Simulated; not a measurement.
# Pd4Sr2, LDA with spin-orbit coupling: a self-consistent calculation at fixed positions

Program: an electronic-structure code (development build), plane waves with its own PAW datasets. The cell is strained, with displaced atoms. It was generated, and needn't be a real material.

## Input

Lengths are in Å, energies in eV and positions fractional. Keys for the starting density, mixing and convergence are left out.

```yaml
crystal:
  lattice:
    - [-0.017119, 3.921634, 3.938534]
    - [3.938868, -0.007181, 3.928596]
    - [3.938291, 3.911119, -0.006604]
  atoms:
    - { symbol: Pd, position: [0.658265, 0.695642, 0.564735], spin: 1, spin_axis: [0.70955, 0.70465, -0.00119] }
    - { symbol: Pd, position: [0.193648, 0.651229, 0.577612], spin: 1, spin_axis: [0.70955, 0.70465, -0.00119] }
    - { symbol: Pd, position: [0.592896, 0.657199, 0.14239], spin: 1, spin_axis: [0.70955, 0.70465, -0.00119] }
    - { symbol: Pd, position: [0.556589, 0.115449, 0.628111], spin: 1, spin_axis: [0.70955, 0.70465, -0.00119] }
    - { symbol: Sr, position: [0.018724, 0.94594, 0.054615] }
    - { symbol: Sr, position: [0.317115, 0.188968, 0.196115] }
kpoints:
  mp_grid: { grid: [4, 4, 4], shift: [0.0, 0.5, 0.0] }
magnetization:
  noncollinear: true
  spin_orbit: true
scf:
  occupations: { method: fermi_dirac }
hamiltonian:
  pseudopotentials: { kind: paw_fr }
  xc: lda
basis:
  ecutwfc: 420
```

## Result

- Free energy: -34277.0818 eV per cell, -5712.8470 eV per atom (its zero depends on the PAW datasets)
- Energy extrapolated to zero smearing: -34277.0424 eV per cell
- Valence electrons: 92
- k-points at the start of the run: 64
- Spin: spinor wavefunctions, with every site's spin moment under 0.01 μB

Electrons near each atom are the smooth valence density's integral over a sphere (radii in Å: Pd 1.40, Sr 1.40). The spheres may overlap, only waves up to 11 Å⁻¹ are summed, and the values aren't ionic charges.

| Atom | Electrons |
|---|---|
| Pd 1 | 17.55 |
| Pd 2 | 17.49 |
| Pd 3 | 17.52 |
| Pd 4 | 17.52 |
| Sr 5 | 8.23 |
| Sr 6 | 8.27 |

Long-wave Fourier components of the smooth valence density, as its integral over the cell times exp(-iG·r), in electrons:

| h k l | d, Å | Re | Im |
|---|---|---|---|
| 1 0 0 | 4.558 | -25.2 | 4.83 |
| 0 1 0 | 4.543 | -1.66 | 24.5 |
| 0 0 1 | 4.542 | -19.1 | 3.25 |
| 1 1 1 | 4.531 | -11.6 | -17.3 |
| 0 1 1 | 3.947 | 6.20 | -4.57 |
| 1 1 0 | 3.937 | -7.39 | 0.39 |
| 1 0 1 | 3.920 | 7.80 | -1.01 |
| 1 0 -1 | 2.793 | 7.44 | 0.62 |
| 1 -1 0 | 2.788 | 6.57 | 0.88 |
| 1 2 1 | 2.782 | 9.78 | -3.02 |
| 2 1 1 | 2.779 | 8.04 | 20.4 |
| 0 1 -1 | 2.777 | 2.73 | -9.86 |
| 1 1 2 | 2.775 | 6.24 | 6.56 |
| 1 -1 -1 | 2.384 | 14.1 | 15.0 |

This state isn't known to be the ground state.
